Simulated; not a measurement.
# Hg2Ag2V2O8, a composed functional: a self-consistent calculation at fixed positions

Program: an electronic-structure code (development build), plane waves with its own PAW datasets. The cell matches entry 4308659 of the Crystallography Open Database, at 1.045 times its volume per atom.

## Input

Lengths are in Å, energies in eV and positions fractional. Keys for the starting density, mixing and convergence are left out.

```yaml
crystal:
  lattice:
    - [5.04366026, 2.82759953, 0.0]
    - [5.04366026, -2.82759953, 0.0]
    - [0.57461206, 0.0, -7.2031487]
  atoms:
    - { symbol: Hg, position: [0.0005, 0.9995, 0.5] }
    - { symbol: Hg, position: [0.9999, 0.0001, 0.0] }
    - { symbol: Ag, position: [0.63863, 0.63943, 0.24478] }
    - { symbol: Ag, position: [0.36057, 0.36137, 0.75522] }
    - { symbol: V, position: [0.68256, 0.68936, 0.7516] }
    - { symbol: V, position: [0.31064, 0.31744, 0.2484] }
    - { symbol: O, position: [0.341, 0.941, 0.7685] }
    - { symbol: O, position: [0.059, 0.659, 0.2315] }
    - { symbol: O, position: [0.9223, 0.8127, 0.738] }
    - { symbol: O, position: [0.1873, 0.0777, 0.262] }
    - { symbol: O, position: [0.4965, 0.2545, 0.4481] }
    - { symbol: O, position: [0.7455, 0.5035, 0.5519] }
    - { symbol: O, position: [0.7728, 0.4668, 0.949] }
    - { symbol: O, position: [0.5332, 0.2272, 0.051] }
kpoints:
  mp_grid: { grid: [4, 4, 3], shift: [0.0, 0.0, 0.5] }
magnetization:
  spin_polarized: false
scf:
  occupations: { method: fermi_dirac }
  lower_state_search: "off"
hamiltonian:
  pseudopotentials: { kind: paw }
  xc: { exchange: { b88: 0.63, rpbe: 0.37 }, correlation: pbe }
basis:
  ecutwfc: 420
```

## Result

- Free energy: -53284.2079 eV per cell, -3806.0148 eV per atom (its zero depends on the PAW datasets)
- Energy extrapolated to zero smearing: -53284.2070 eV per cell
- Valence electrons: 152
- k-points at the start of the run: 17
- Spin: not polarised

Electrons near each atom are the smooth valence density's integral over a sphere (radii in Å: Hg 1.40, Ag 1.40, V 1.40, O 0.95). The spheres may overlap, only waves up to 11 Å⁻¹ are summed, and the values aren't ionic charges.

| Atom | Electrons |
|---|---|
| Hg 1 | 18.50 |
| Hg 2 | 18.39 |
| Ag 3 | 17.86 |
| Ag 4 | 17.86 |
| V 5 | 13.99 |
| V 6 | 13.99 |
| O 7 | 5.64 |
| O 8 | 5.64 |
| O 9 | 5.64 |
| O 10 | 5.64 |
| O 11 | 5.61 |
| O 12 | 5.61 |
| O 13 | 5.63 |
| O 14 | 5.63 |

Long-wave Fourier components of the smooth valence density, as the integral over the cell of the density times exp(-iG·r), in electrons:

| h k l | d, Å | Re | Im |
|---|---|---|---|
| 0 0 1 | 7.203 | 1.85 | 0.00 |
| 1 1 0 | 5.028 | 10.2 | 0.00 |
| 0 1 0 | 4.929 | 2.75 | -2.54 |
| 1 0 0 | 4.929 | 2.75 | 2.54 |
| 1 1 1 | 4.286 | -9.12 | 0.00 |
| 0 1 1 | 4.144 | -2.61 | 1.28 |
| 1 0 1 | 4.144 | -2.61 | -1.28 |
| 0 1 -1 | 3.996 | 2.55 | -2.44 |
| 1 0 -1 | 3.996 | 2.55 | 2.44 |
| 1 1 -1 | 3.977 | 9.03 | 0.00 |
| 0 0 2 | 3.602 | -21.8 | 0.00 |
| 1 1 2 | 3.045 | 46.1 | 0.00 |
| 0 1 2 | 2.964 | 36.4 | -13.5 |
| 1 0 2 | 2.964 | 36.4 | 13.5 |

This state isn't known to be the ground state.
